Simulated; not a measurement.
# KF2Cr, PBE: a self-consistent calculation at fixed positions

Program: an electronic-structure code (development build), plane waves with its own PAW datasets. The cell is a known structure type with other elements put in, at an estimated volume. It was generated, and needn't be a real material.

## Input

Lengths are in Å, energies in eV and positions fractional. Keys for the starting density, mixing and convergence are left out.

```yaml
crystal:
  lattice:
    - [3.17494254, 0.0, 0.0]
    - [-1.58747178, 2.74959212, 0.0]
    - [-1.58747178, 0.91653104, 6.22013397]
  atoms:
    - { symbol: K, position: [0.0, 0.0, 0.0] }
    - { symbol: F, position: [0.2241, 0.7759, 0.6723] }
    - { symbol: F, position: [0.7759, 0.2241, 0.3277] }
    - { symbol: Cr, position: [0.5, 0.5, 0.5], spin: 3, spin_axis: [1.0, 0.0, 0.0] }
kpoints:
  mp_grid: { grid: [7, 7, 3], shift: [0.5, 0.5, 0.0] }
magnetization:
  noncollinear: true
  spin_orbit: false
  spin_spiral: { q: [-0.335, 0.28, -0.432] }
scf:
  occupations: { method: fermi_dirac, width: 0.0451 }
hamiltonian:
  pseudopotentials: { kind: paw }
  xc: pbe
basis:
  ecutwfc: 420
```

## Result

- Free energy: -6531.8613 eV per cell, -1632.9653 eV per atom (its zero depends on the PAW datasets)
- Energy extrapolated to zero smearing: -6531.8500 eV per cell
- Valence electrons: 37
- k-points at the start of the run: 74
- Spin: spinor wavefunctions

Electrons near each atom are the smooth valence density's integral over a sphere (radii in Å: K 1.40, F 0.96, Cr 1.40). The spheres may overlap, only waves up to 11 Å⁻¹ are summed, and the values aren't ionic charges. The spin moments are the program's own, under a smooth weight round each atom that overlaps its neighbours', so an atom can show some of a neighbour's spin and they needn't add up to the total. Each is in the spiral's frame at its atom.

| Atom | Electrons | Spin moment (x, y, z), μB |
|---|---|---|
| K 1 | 7.94 | -0.01, 0.00, 0.00 |
| F 2 | 6.75 | 0.19, 0.20, 0.00 |
| F 3 | 6.75 | 0.19, -0.20, 0.00 |
| Cr 4 | 13.44 | 3.68, 0.00, 0.00 |

Long-wave Fourier components of the smooth valence density, as its integral over the cell times exp(-iG·r), in electrons:

| h k l | d, Å | Re | Im |
|---|---|---|---|
| 0 0 1 | 6.220 | -11.2 | 0.00 |
| 0 0 2 | 3.110 | 8.57 | 0.00 |
| 0 1 0 | 2.720 | -2.70 | 0.00 |
| 1 0 0 | 2.720 | -2.70 | 0.00 |
| 1 -1 -1 | 2.720 | -2.70 | 0.00 |
| 1 0 -1 | 2.637 | 3.53 | 0.00 |
| 1 -1 0 | 2.637 | 3.53 | 0.00 |
| 0 1 1 | 2.637 | 3.53 | 0.00 |
| 1 0 1 | 2.369 | 19.4 | 0.00 |
| 0 1 -1 | 2.369 | 19.4 | 0.00 |
| 1 -1 -2 | 2.369 | 19.4 | 0.00 |
| 0 1 2 | 2.214 | 2.34 | 0.00 |
| 1 0 -2 | 2.214 | 2.34 | 0.00 |
| 1 -1 1 | 2.214 | 2.34 | 0.00 |

This state isn't known to be the ground state.
